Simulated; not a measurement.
# Pb2F2Br2, r2SCAN: a self-consistent calculation at fixed positions

Program: an electronic-structure code (development build), plane waves with its own PAW datasets. The cell matches entry 1010469 of the Crystallography Open Database, at 1.013 times its volume per atom.

## Input

Lengths are in Å, energies in eV and positions fractional. Keys for the starting density, mixing and convergence are left out.

```yaml
crystal:
  lattice:
    - [4.19783, 0.0, 0.0]
    - [0.0, 4.19783, 0.0]
    - [0.0, 0.0, 7.622376]
  atoms:
    - { symbol: Pb, position: [0.0, 0.5, 0.195] }
    - { symbol: Pb, position: [0.5, 0.0, 0.805] }
    - { symbol: F, position: [0.0, 0.0, 0.0] }
    - { symbol: F, position: [0.5, 0.5, 0.0] }
    - { symbol: Br, position: [0.0, 0.5, 0.65] }
    - { symbol: Br, position: [0.5, 0.0, 0.35] }
kpoints:
  mp_grid: { grid: [4, 4, 3], shift: [0.0, 0.0, 0.0] }
magnetization:
  spin_polarized: false
scf:
  occupations: { method: fermi_dirac, width: 0.1254 }
  lower_state_search: "off"
hamiltonian:
  pseudopotentials: { kind: paw }
  xc: r2scan
basis:
  ecutwfc: 500
```

## Result

- Free energy: -31052.2868 eV per cell, -5175.3811 eV per atom (its zero depends on the PAW datasets)
- Energy extrapolated to zero smearing: -31052.2868 eV per cell
- Valence electrons: 56
- k-points at the start of the run: 12
- Spin: not polarised

Electrons near each atom are the smooth valence density's integral over a sphere (radii in Å: Pb 1.40, F 0.96, Br 1.40). The spheres may overlap, only waves up to 11 Å⁻¹ are summed, and the values aren't ionic charges.

| Atom | Electrons |
|---|---|
| Pb 1 | 11.71 |
| Pb 2 | 11.71 |
| F 3 | 6.70 |
| F 4 | 6.70 |
| Br 5 | 6.10 |
| Br 6 | 6.10 |

Long-wave Fourier components of the smooth valence density, as its integral over the cell times exp(-iG·r), in electrons:

| h k l | d, Å | Re | Im |
|---|---|---|---|
| 0 0 1 | 7.622 | 14.7 | 0.00 |
| 0 0 2 | 3.811 | -4.39 | 0.00 |
| 0 1 1 | 3.677 | 0.00 | 10.3 |
| 0 1 -1 | 3.677 | 0.00 | -10.3 |
| 1 0 1 | 3.677 | 0.00 | -10.3 |
| 1 0 -1 | 3.677 | 0.00 | 10.3 |
| 1 1 0 | 2.968 | -9.39 | 0.00 |
| 1 -1 0 | 2.968 | -9.39 | 0.00 |
| 0 1 2 | 2.822 | 0.00 | 13.7 |
| 0 1 -2 | 2.822 | 0.00 | -13.7 |
| 1 0 2 | 2.822 | 0.00 | -13.7 |
| 1 0 -2 | 2.822 | 0.00 | 13.7 |
| 1 1 1 | 2.766 | 8.79 | 0.00 |
| 1 1 -1 | 2.766 | 8.79 | 0.00 |

This state isn't known to be the ground state.
